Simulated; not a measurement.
# As8B4Rb12Sb, r2SCAN: a self-consistent calculation at fixed positions

Program: an electronic-structure code (development build), plane waves with its own PAW datasets. The cell is a crystal's, with a point defect. It was generated, and needn't be a real material.

## Input

Lengths are in Å, energies in eV and positions fractional. Keys for the starting density, mixing and convergence are left out.

```yaml
crystal:
  lattice:
    - [1.479693, 4.898845, 9.181008]
    - [5.002711, -4.885234, 0.009149]
    - [8.491033, 4.835719, -9.109876]
  atoms:
    - { symbol: As, position: [0.228195, 0.65571, 0.867339] }
    - { symbol: As, position: [0.726009, 0.654179, 0.368917] }
    - { symbol: As, position: [0.24969, 0.901925, 0.102061] }
    - { symbol: As, position: [0.745055, 0.905378, 0.601871] }
    - { symbol: As, position: [0.272759, 0.344844, 0.633109] }
    - { symbol: As, position: [0.770886, 0.352269, 0.13089] }
    - { symbol: As, position: [0.255782, 0.097564, 0.405257] }
    - { symbol: As, position: [0.75409, 0.09778, 0.899033] }
    - { symbol: B, position: [0.230512, 0.782141, 0.980181] }
    - { symbol: B, position: [0.734191, 0.773489, 0.486823] }
    - { symbol: B, position: [0.266711, 0.212931, 0.515037] }
    - { symbol: B, position: [0.761166, 0.20979, 0.015491] }
    - { symbol: Rb, position: [0.452203, 0.844516, 0.696527] }
    - { symbol: Rb, position: [0.954117, 0.852169, 0.203031] }
    - { symbol: Rb, position: [0.048373, 0.157268, 0.799837] }
    - { symbol: Rb, position: [0.547061, 0.147677, 0.304487] }
    - { symbol: Rb, position: [0.415545, 0.241606, 0.936669] }
    - { symbol: Rb, position: [0.908901, 0.240954, 0.43102] }
    - { symbol: Rb, position: [0.386313, 0.655532, 0.369543] }
    - { symbol: Rb, position: [0.887388, 0.663999, 0.8706] }
    - { symbol: Rb, position: [0.088123, 0.758182, 0.566489] }
    - { symbol: Rb, position: [0.592239, 0.757872, 0.070596] }
    - { symbol: Rb, position: [0.111764, 0.350524, 0.123624] }
    - { symbol: Rb, position: [0.613724, 0.341308, 0.631676] }
    - { symbol: Sb, position: [0.146621, 0.34812, 0.368481] }
kpoints:
  mp_grid: { grid: [2, 3, 2], shift: [0.5, 0.5, 0.5] }
magnetization:
  spin_polarized: false
scf:
  occupations: { method: fermi_dirac }
  lower_state_search: "off"
hamiltonian:
  pseudopotentials: { kind: paw }
  xc: r2scan
basis:
  ecutwfc: 500
```

## Result

- Free energy: -85383.8562 eV per cell, -3415.3542 eV per atom (its zero depends on the PAW datasets)
- Energy extrapolated to zero smearing: -85383.7495 eV per cell
- Valence electrons: 255
- k-points at the start of the run: 6
- Spin: not polarised

Electrons near each atom are the smooth valence density's integral over a sphere (radii in Å: As 1.40, B 1.15, Rb 1.40, Sb 1.40). The spheres may overlap, only waves up to 11 Å⁻¹ are summed, and the values aren't ionic charges.

| Atom | Electrons |
|---|---|
| As 1 | 14.23 |
| As 2 | 14.22 |
| As 3 | 14.21 |
| As 4 | 14.22 |
| As 5 | 14.14 |
| As 6 | 14.14 |
| As 7 | 14.78 |
| As 8 | 14.28 |
| B 9 | 2.84 |
| B 10 | 2.83 |
| B 11 | 3.29 |
| B 12 | 2.83 |
| Rb 13 | 7.46 |
| Rb 14 | 7.45 |
| Rb 15 | 7.46 |
| Rb 16 | 7.46 |
| Rb 17 | 7.47 |
| Rb 18 | 7.55 |
| Rb 19 | 7.52 |
| Rb 20 | 7.46 |
| Rb 21 | 7.46 |
| Rb 22 | 7.46 |
| Rb 23 | 7.49 |
| Rb 24 | 7.46 |
| Sb 25 | 13.74 |

Long-wave Fourier components of the smooth valence density, as the integral over the cell of the density times exp(-iG·r), in electrons:

| h k l | d, Å | Re | Im |
|---|---|---|---|
| 0 0 1 | 12.458 | -10.2 | -10.1 |
| 1 0 0 | 9.752 | 7.68 | -10.8 |
| 1 0 -1 | 9.161 | 1.62 | 13.7 |
| 0 1 0 | 6.751 | 10.5 | -10.3 |
| 1 0 1 | 6.742 | 5.53 | 1.93 |
| 0 1 1 | 6.308 | -2.68 | 13.6 |
| 1 -1 -1 | 6.266 | -26.4 | -5.94 |
| 0 0 2 | 6.229 | 15.7 | 12.6 |
| 1 0 -2 | 6.178 | -10.8 | -8.20 |
| 1 -1 0 | 6.050 | 3.09 | 12.3 |
| 0 1 -1 | 5.622 | 10.7 | 1.04 |
| 1 -1 -2 | 5.234 | 11.8 | -5.94 |
| 1 1 0 | 5.157 | -12.5 | -0.09 |
| 2 0 -1 | 5.102 | 10.5 | 6.07 |

This state isn't known to be the ground state.
